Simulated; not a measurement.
# Sr2Co2O6, PBE +U: a self-consistent calculation at fixed positions

Program: an electronic-structure code (development build), plane waves with its own PAW datasets. The cell matches entry 1551939 of the Crystallography Open Database, at 1.006 times its volume per atom.

## Input

Lengths are in Å, energies in eV and positions fractional. Keys for the starting density, mixing and convergence are left out.

```yaml
crystal:
  lattice:
    - [7.6730051, 0.0, 0.0]
    - [0.0, 3.83650255, 0.0]
    - [0.0, 0.0, 3.83650255]
  atoms:
    - { symbol: Sr, position: [0.0, 0.0, 0.0] }
    - { symbol: Sr, position: [0.5, 0.0, 0.0] }
    - { symbol: Co, position: [0.25, 0.5, 0.5], spin: 3.0 }
    - { symbol: Co, position: [0.75, 0.5, 0.5], spin: 3.0 }
    - { symbol: O, position: [0.25, 0.5, 0.0] }
    - { symbol: O, position: [0.75, 0.5, 0.0] }
    - { symbol: O, position: [0.0, 0.5, 0.5] }
    - { symbol: O, position: [0.5, 0.5, 0.5] }
    - { symbol: O, position: [0.25, 0.0, 0.5] }
    - { symbol: O, position: [0.75, 0.0, 0.5] }
kpoints:
  mp_grid: { grid: [3, 5, 5], shift: [0.0, 0.5, 0.5] }
magnetization:
  spin_polarized: true
scf:
  occupations: { method: fermi_dirac }
hamiltonian:
  pseudopotentials: { kind: paw }
  xc: pbe
  hubbard:
    projectors: all-electron-ortho-atomic
    sites: [{ species: Co, l: d, u_eff: 1.58 }]
basis:
  ecutwfc: 420
```

## Result

- Free energy: -20745.2005 eV per cell, -2074.5201 eV per atom (its zero depends on the PAW datasets)
- Energy extrapolated to zero smearing: -20745.1015 eV per cell
- Valence electrons: 90
- k-points at the start of the run: 38 (the crystal's symmetry wasn't imposed)
- Spin: collinear
- Total spin moment of the cell: about 5.5 μB

Electrons near each atom are the smooth valence density's integral over a sphere (radii in Å: Sr 1.40, Co 1.39, O 0.95). The spheres may overlap, only waves up to 11 Å⁻¹ are summed, and the values aren't ionic charges. The spin moments are the program's own, from other spheres that don't overlap.

| Atom | Electrons | Spin moment, μB |
|---|---|---|
| Sr 1 | 8.02 | 0.01 |
| Sr 2 | 8.02 | 0.01 |
| Co 3 | 17.65 | 2.03 |
| Co 4 | 17.65 | 2.03 |
| O 5 | 5.65 | 0.17 |
| O 6 | 5.65 | 0.17 |
| O 7 | 5.65 | 0.16 |
| O 8 | 5.65 | 0.16 |
| O 9 | 5.65 | 0.17 |
| O 10 | 5.65 | 0.17 |

Long-wave Fourier components of the smooth valence density, as its integral over the cell times exp(-iG·r), in electrons:

| h k l | d, Å | Re | Im |
|---|---|---|---|
| 0 0 1 | 3.837 | -25.5 | 0.00 |
| 0 1 0 | 3.837 | -25.5 | 0.00 |
| 2 0 0 | 3.837 | -25.5 | 0.00 |
| 0 1 1 | 2.713 | 23.2 | 0.00 |
| 0 1 -1 | 2.713 | 23.2 | 0.00 |
| 2 0 1 | 2.713 | 23.2 | 0.00 |
| 2 0 -1 | 2.713 | 23.2 | 0.00 |
| 2 1 0 | 2.713 | 23.2 | 0.00 |
| 2 -1 0 | 2.713 | 23.2 | 0.00 |
| 1 1 1 | 2.558 | 0.00 | -0.04 |
| 1 1 -1 | 2.558 | 0.00 | 0.04 |
| 1 -1 1 | 2.558 | 0.00 | 0.04 |
| 1 -1 -1 | 2.558 | 0.00 | -0.04 |
| 2 1 1 | 2.215 | 5.81 | 0.00 |

This state isn't known to be the ground state.
